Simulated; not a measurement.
# Yb2Br2O2, PBE with spin-orbit coupling: a self-consistent calculation at fixed positions

Program: an electronic-structure code (development build), plane waves with its own PAW datasets. The cell is a known structure type with other elements put in, at an estimated volume. It was generated, and needn't be a real material.

## Input

Lengths are in Å, energies in eV and positions fractional. Keys for the starting density, mixing and convergence are left out.

```yaml
crystal:
  lattice:
    - [3.759617, 0.0, 0.0]
    - [0.0, 3.759617, 0.0]
    - [0.0, 0.0, 8.342942]
  atoms:
    - { symbol: Yb, position: [0.75, 0.75, 0.36724], spin: 1, spin_axis: [1.0, 0.0, 0.0] }
    - { symbol: Yb, position: [0.25, 0.25, 0.63276], spin: 1, spin_axis: [1.0, 0.0, 0.0] }
    - { symbol: Br, position: [0.25, 0.25, 0.1718] }
    - { symbol: Br, position: [0.75, 0.75, 0.8282] }
    - { symbol: O, position: [0.75, 0.25, 0.5] }
    - { symbol: O, position: [0.25, 0.75, 0.5] }
kpoints:
  mp_grid: { grid: [5, 5, 2], shift: [0.0, 0.0, 0.0] }
magnetization:
  noncollinear: true
  spin_orbit: true
scf:
  occupations: { method: fermi_dirac }
hamiltonian:
  pseudopotentials: { kind: paw_fr }
  xc: pbe
basis:
  ecutwfc: 420
```

## Result

- Free energy: -34333.8003 eV per cell, -5722.3001 eV per atom (its zero depends on the PAW datasets)
- Energy extrapolated to zero smearing: -34333.6310 eV per cell
- Valence electrons: 74
- k-points at the start of the run: 18
- Spin: spinor wavefunctions
- Total spin moment of the cell: about (0.9, 0.0, 0.0) μB

Electrons near each atom are the smooth valence density's integral over a sphere (radii in Å: Yb 1.40, Br 1.40, O 0.95). The spheres may overlap, only waves up to 11 Å⁻¹ are summed, and the values aren't ionic charges. The spin moments are the program's own, under a smooth weight round each atom that overlaps its neighbours', so an atom can show some of a neighbour's spin and they needn't add up to the total.

| Atom | Electrons | Spin moment (x, y, z), μB |
|---|---|---|
| Yb 1 | 22.16 | 0.36, 0.00, 0.00 |
| Yb 2 | 22.16 | 0.36, 0.00, 0.00 |
| Br 3 | 6.10 | 0.01, 0.00, 0.00 |
| Br 4 | 6.10 | 0.01, 0.00, 0.00 |
| O 5 | 5.79 | 0.09, 0.00, 0.00 |
| O 6 | 5.79 | 0.09, 0.00, 0.00 |

Long-wave Fourier components of the smooth valence density, as its integral over the cell times exp(-iG·r), in electrons:

| h k l | d, Å | Re | Im |
|---|---|---|---|
| 0 0 1 | 8.343 | -35.9 | 0.00 |
| 0 0 2 | 4.171 | 1.99 | 0.00 |
| 0 1 1 | 3.428 | 19.6 | 0.00 |
| 0 1 -1 | 3.428 | -19.6 | 0.00 |
| 1 0 1 | 3.428 | 19.6 | 0.00 |
| 1 0 -1 | 3.428 | -19.6 | 0.00 |
| 0 1 2 | 2.793 | -35.2 | 0.00 |
| 0 1 -2 | 2.793 | 35.2 | 0.00 |
| 1 0 2 | 2.793 | -35.2 | 0.00 |
| 1 0 -2 | 2.793 | 35.2 | 0.00 |
| 0 0 3 | 2.781 | 11.6 | 0.00 |
| 1 1 0 | 2.659 | -26.2 | 0.00 |
| 1 -1 0 | 2.659 | 26.2 | 0.00 |
| 1 1 1 | 2.533 | 9.77 | 0.00 |

This state isn't known to be the ground state.
